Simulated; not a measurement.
# AsBO4, revPBE with spin-orbit coupling: a self-consistent calculation at fixed positions

Program: an electronic-structure code (development build), plane waves with its own PAW datasets. The cell matches entry 1010300 of the Crystallography Open Database, at 1.013 times its volume per atom.

## Input

Lengths are in Å, energies in eV and positions fractional. Keys for the starting density, mixing and convergence are left out.

```yaml
crystal:
  lattice:
    - [0.0, 4.477255, 0.0]
    - [4.477255, 0.0, 0.0]
    - [2.238627, 2.238627, -3.412676]
  atoms:
    - { symbol: As, position: [0.0, 0.0, 0.0] }
    - { symbol: B, position: [0.75, 0.25, 0.5] }
    - { symbol: O, position: [0.4, 0.3, 0.72] }
    - { symbol: O, position: [0.7, 0.12, 0.28] }
    - { symbol: O, position: [0.88, 0.98, 0.72] }
    - { symbol: O, position: [0.02, 0.6, 0.28] }
kpoints:
  mp_grid: { grid: [5, 5, 5], shift: [0.0, 0.0, 0.0] }
magnetization:
  noncollinear: true
  spin_orbit: true
scf:
  occupations: { method: fermi_dirac }
hamiltonian:
  pseudopotentials: { kind: paw_fr }
  xc: revpbe
basis:
  ecutwfc: 420
```

## Result

- Free energy: -7291.8494 eV per cell, -1215.3082 eV per atom (its zero depends on the PAW datasets)
- Energy extrapolated to zero smearing: -7291.8494 eV per cell
- Valence electrons: 42
- k-points at the start of the run: 21
- Spin: spinor wavefunctions, with every site's spin moment under 0.01 μB

Electrons near each atom are the smooth valence density's integral over a sphere (radii in Å: As 1.40, B 1.15, O 0.95). The spheres may overlap, only waves up to 11 Å⁻¹ are summed, and the values aren't ionic charges.

| Atom | Electrons |
|---|---|
| As 1 | 17.06 |
| B 2 | 4.70 |
| O 3 | 5.94 |
| O 4 | 5.94 |
| O 5 | 5.94 |
| O 6 | 5.94 |

Long-wave Fourier components of the smooth valence density, as its integral over the cell times exp(-iG·r), in electrons:

| h k l | d, Å | Re | Im |
|---|---|---|---|
| 1 0 1 | 3.744 | 13.9 | -6.10 |
| 0 1 0 | 3.744 | 13.9 | -6.10 |
| 0 1 1 | 3.744 | 13.9 | 6.10 |
| 1 0 0 | 3.744 | 13.9 | 6.10 |
| 0 0 1 | 3.413 | 5.56 | 0.00 |
| 1 1 1 | 3.166 | 8.27 | 0.00 |
| 1 -1 0 | 3.166 | 8.27 | 0.00 |
| 1 1 0 | 2.321 | 8.94 | 12.2 |
| 1 1 2 | 2.321 | 8.94 | -12.2 |
| 1 -1 1 | 2.321 | 8.94 | 12.2 |
| 1 -1 -1 | 2.321 | 8.94 | -12.2 |
| 0 2 1 | 2.239 | -1.31 | 0.00 |
| 2 0 1 | 2.239 | -1.31 | 0.00 |
| 0 1 2 | 2.028 | 4.67 | 1.41 |

This state isn't known to be the ground state.
